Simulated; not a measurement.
# Gd2Mn2Si2, PBE: a self-consistent calculation at fixed positions

Program: an electronic-structure code (development build), plane waves with its own PAW datasets. The cell matches entry 1521339 of the Crystallography Open Database, at 1.013 times its volume per atom.

## Input

Lengths are in Å, energies in eV and positions fractional. Keys for the starting density, mixing and convergence are left out.

```yaml
crystal:
  lattice:
    - [4.03292433, 0.0, 0.0]
    - [0.0, 4.03292433, 0.0]
    - [0.0, 0.0, 7.19017385]
  atoms:
    - { symbol: Gd, position: [0.25, 0.25, 0.661], spin: 7.0 }
    - { symbol: Gd, position: [0.75, 0.75, 0.339], spin: 7.0 }
    - { symbol: Mn, position: [0.75, 0.25, 0.0], spin: 4.5 }
    - { symbol: Mn, position: [0.25, 0.75, 0.0], spin: 4.5 }
    - { symbol: Si, position: [0.25, 0.25, 0.22] }
    - { symbol: Si, position: [0.75, 0.75, 0.78] }
kpoints:
  mp_grid: { grid: [5, 5, 3], shift: [0.0, 0.0, 0.0] }
magnetization:
  spin_polarized: true
scf:
  occupations: { method: fermi_dirac }
hamiltonian:
  pseudopotentials: { kind: paw }
  xc: pbe
basis:
  ecutwfc: 420
```

## Result

- Free energy: -27737.0325 eV per cell, -4622.8388 eV per atom (its zero depends on the PAW datasets)
- Energy extrapolated to zero smearing: -27736.9505 eV per cell
- Valence electrons: 74
- k-points at the start of the run: 38 (the crystal's symmetry wasn't imposed)
- Spin: collinear
- Total spin moment of the cell: about 15.2 μB

Electrons near each atom are the smooth valence density's integral over a sphere (radii in Å: Gd 1.40, Mn 1.40, Si 1.40). The spheres may overlap, only waves up to 11 Å⁻¹ are summed, and the values aren't ionic charges. The spin moments are the program's own, from other spheres that don't overlap.

| Atom | Electrons | Spin moment, μB |
|---|---|---|
| Gd 1 | 15.77 | 7.12 |
| Gd 2 | 15.77 | 7.12 |
| Mn 3 | 14.42 | 2.99 |
| Mn 4 | 14.43 | -2.92 |
| Si 5 | 3.51 | -0.03 |
| Si 6 | 3.51 | -0.03 |

Long-wave Fourier components of the smooth valence density, as its integral over the cell times exp(-iG·r), in electrons:

| h k l | d, Å | Re | Im |
|---|---|---|---|
| 0 0 1 | 7.190 | 12.1 | 0.00 |
| 0 0 2 | 3.595 | 9.16 | 0.00 |
| 0 1 1 | 3.517 | 16.8 | 0.03 |
| 0 1 -1 | 3.517 | -16.8 | 0.03 |
| 1 0 1 | 3.517 | 16.8 | -0.03 |
| 1 0 -1 | 3.517 | -16.8 | -0.03 |
| 1 1 0 | 2.852 | -1.63 | 0.00 |
| 1 -1 0 | 2.852 | 1.63 | 0.00 |
| 0 1 2 | 2.684 | -17.3 | 0.00 |
| 0 1 -2 | 2.684 | 17.3 | 0.00 |
| 1 0 2 | 2.684 | -17.3 | 0.00 |
| 1 0 -2 | 2.684 | 17.3 | 0.00 |
| 1 1 1 | 2.651 | 28.7 | 0.00 |
| 1 1 -1 | 2.651 | 28.7 | 0.00 |

This state isn't known to be the ground state.
